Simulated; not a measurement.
# TiCs2Pb6, a composed functional: a self-consistent calculation at fixed positions

Program: an electronic-structure code (development build), plane waves with its own PAW datasets. The cell is a known structure type with other elements put in, at an estimated volume. It was generated, and needn't be a real material.

## Input

Lengths are in Å, energies in eV and positions fractional. Keys for the starting density, mixing and convergence are left out.

```yaml
crystal:
  lattice:
    - [0.0, 5.300826, 5.300826]
    - [5.300826, 0.0, 5.300826]
    - [5.300826, 5.300826, 0.0]
  atoms:
    - { symbol: Ti, position: [0.0, 0.0, 0.0] }
    - { symbol: Cs, position: [0.25, 0.25, 0.25] }
    - { symbol: Cs, position: [0.75, 0.75, 0.75] }
    - { symbol: Pb, position: [0.77, 0.23, 0.23] }
    - { symbol: Pb, position: [0.23, 0.77, 0.23] }
    - { symbol: Pb, position: [0.23, 0.77, 0.77] }
    - { symbol: Pb, position: [0.77, 0.23, 0.77] }
    - { symbol: Pb, position: [0.23, 0.23, 0.77] }
    - { symbol: Pb, position: [0.77, 0.77, 0.23] }
kpoints:
  mp_grid: { grid: [2, 2, 2], shift: [0, 0, 0] }
magnetization:
  spin_polarized: false
scf:
  occupations: { method: fermi_dirac, width: 0.0791 }
hamiltonian:
  pseudopotentials: { kind: paw }
  xc: { exchange: pbe, correlation: pbe, exx: { coeff: 0.091 } }
basis:
  ecutwfc: 420
```

## Result

The hybrid ran on the mesh above. Its free energy and density were then corrected to a 3×3×3 mesh, by adding the change that a PBE run showed between the two meshes.

- Free energy: -85278.0302 eV per cell, -9475.3367 eV per atom (its zero depends on the PAW datasets)
- Valence electrons: 114
- k-points at the start of the run: 3
- Spin: not polarised

Electrons near each atom are the smooth valence density's integral over a sphere (radii in Å: Ti 1.40, Cs 1.40, Pb 1.40). The spheres may overlap, only waves up to 11 Å⁻¹ are summed, and the values aren't ionic charges.

| Atom | Electrons |
|---|---|
| Ti 1 | 12.00 |
| Cs 2 | 6.73 |
| Cs 3 | 6.73 |
| Pb 4 | 12.12 |
| Pb 5 | 12.12 |
| Pb 6 | 12.12 |
| Pb 7 | 12.12 |
| Pb 8 | 12.12 |
| Pb 9 | 12.12 |

Long-wave Fourier components of the smooth valence density, as its integral over the cell times exp(-iG·r), in electrons:

| h k l | d, Å | Re | Im |
|---|---|---|---|
| 0 0 1 | 6.121 | 19.3 | 0.00 |
| 0 1 0 | 6.121 | 19.3 | 0.00 |
| 1 0 0 | 6.121 | 19.3 | 0.00 |
| 1 1 1 | 6.121 | 19.3 | 0.00 |
| 0 1 1 | 5.301 | 21.1 | 0.00 |
| 1 0 1 | 5.301 | 21.1 | 0.00 |
| 1 1 0 | 5.301 | 21.1 | 0.00 |
| 0 1 -1 | 3.748 | 0.24 | 0.00 |
| 1 0 -1 | 3.748 | 0.24 | 0.00 |
| 1 1 2 | 3.748 | 0.24 | 0.00 |
| 1 2 1 | 3.748 | 0.24 | 0.00 |
| 1 -1 0 | 3.748 | 0.24 | 0.00 |
| 2 1 1 | 3.748 | 0.24 | 0.00 |
| 1 1 -1 | 3.196 | 5.83 | 0.00 |

This state isn't known to be the ground state.
